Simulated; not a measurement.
# ReO6TlSr2, PBE: a self-consistent calculation at fixed positions

Program: an electronic-structure code (development build), plane waves with its own PAW datasets. The cell is a known structure type with other elements put in, then strained and with its atoms displaced. It was generated, and needn't be a real material.

## Input

Lengths are in Å, energies in eV and positions fractional. Keys for the starting density, mixing and convergence are left out.

```yaml
crystal:
  lattice:
    - [-0.064223, 5.632787, 0.015096]
    - [5.645874, -0.064223, 0.055801]
    - [2.751143, 2.773547, -3.998015]
  atoms:
    - { symbol: Re, position: [0.006892, 0.016336, 0.993196] }
    - { symbol: O, position: [0.276431, 0.285422, 0.985091] }
    - { symbol: O, position: [0.235475, 0.755217, 0.020398] }
    - { symbol: O, position: [0.75548, 0.790303, 0.973197] }
    - { symbol: O, position: [0.723428, 0.243758, 0.008427] }
    - { symbol: Tl, position: [0.510368, 0.522231, 0.993024] }
    - { symbol: O, position: [0.26413, 0.24491, 0.52998] }
    - { symbol: O, position: [0.761193, 0.779357, 0.500867] }
    - { symbol: Sr, position: [0.761932, 0.272681, 0.452266] }
    - { symbol: Sr, position: [0.253589, 0.773393, 0.523133] }
kpoints:
  mp_grid: { grid: [4, 4, 5], shift: [0.0, 0.5, 0.5] }
magnetization:
  spin_polarized: false
scf:
  occupations: { method: fermi_dirac }
  lower_state_search: "off"
hamiltonian:
  pseudopotentials: { kind: paw }
  xc: pbe
basis:
  ecutwfc: 420
```

## Result

- Free energy: -32804.7641 eV per cell, -3280.4764 eV per atom (its zero depends on the PAW datasets)
- Energy extrapolated to zero smearing: -32804.6354 eV per cell
- Valence electrons: 84
- k-points at the start of the run: 40
- Spin: not polarised

Electrons near each atom are the smooth valence density's integral over a sphere (radii in Å: Re 1.40, O 0.95, Tl 1.40, Sr 1.40). The spheres may overlap, only waves up to 11 Å⁻¹ are summed, and the values aren't ionic charges.

| Atom | Electrons |
|---|---|
| Re 1 | 14.22 |
| O 2 | 5.79 |
| O 3 | 5.76 |
| O 4 | 5.80 |
| O 5 | 5.75 |
| Tl 6 | 12.42 |
| O 7 | 5.78 |
| O 8 | 5.76 |
| Sr 9 | 8.05 |
| Sr 10 | 8.04 |

Long-wave Fourier components of the smooth valence density, as its integral over the cell times exp(-iG·r), in electrons:

| h k l | d, Å | Re | Im |
|---|---|---|---|
| 0 1 0 | 4.668 | 3.41 | 0.04 |
| 1 0 0 | 4.630 | 0.74 | 0.17 |
| 1 0 1 | 4.605 | 3.40 | -0.04 |
| 0 1 1 | 4.582 | -1.06 | 0.37 |
| 1 -1 0 | 4.033 | 17.0 | 0.16 |
| 0 0 1 | 4.033 | 17.5 | 1.28 |
| 1 1 1 | 3.942 | 17.0 | -1.09 |
| 1 -1 1 | 2.866 | 13.7 | 5.93 |
| 1 1 0 | 2.844 | 14.3 | 1.32 |
| 1 -1 -1 | 2.837 | 13.9 | -2.14 |
| 0 2 1 | 2.822 | 13.4 | -2.97 |
| 2 0 1 | 2.816 | 13.7 | -4.12 |
| 1 1 2 | 2.794 | 13.4 | 1.66 |
| 0 1 -1 | 2.446 | 1.28 | -0.48 |

This state isn't known to be the ground state.
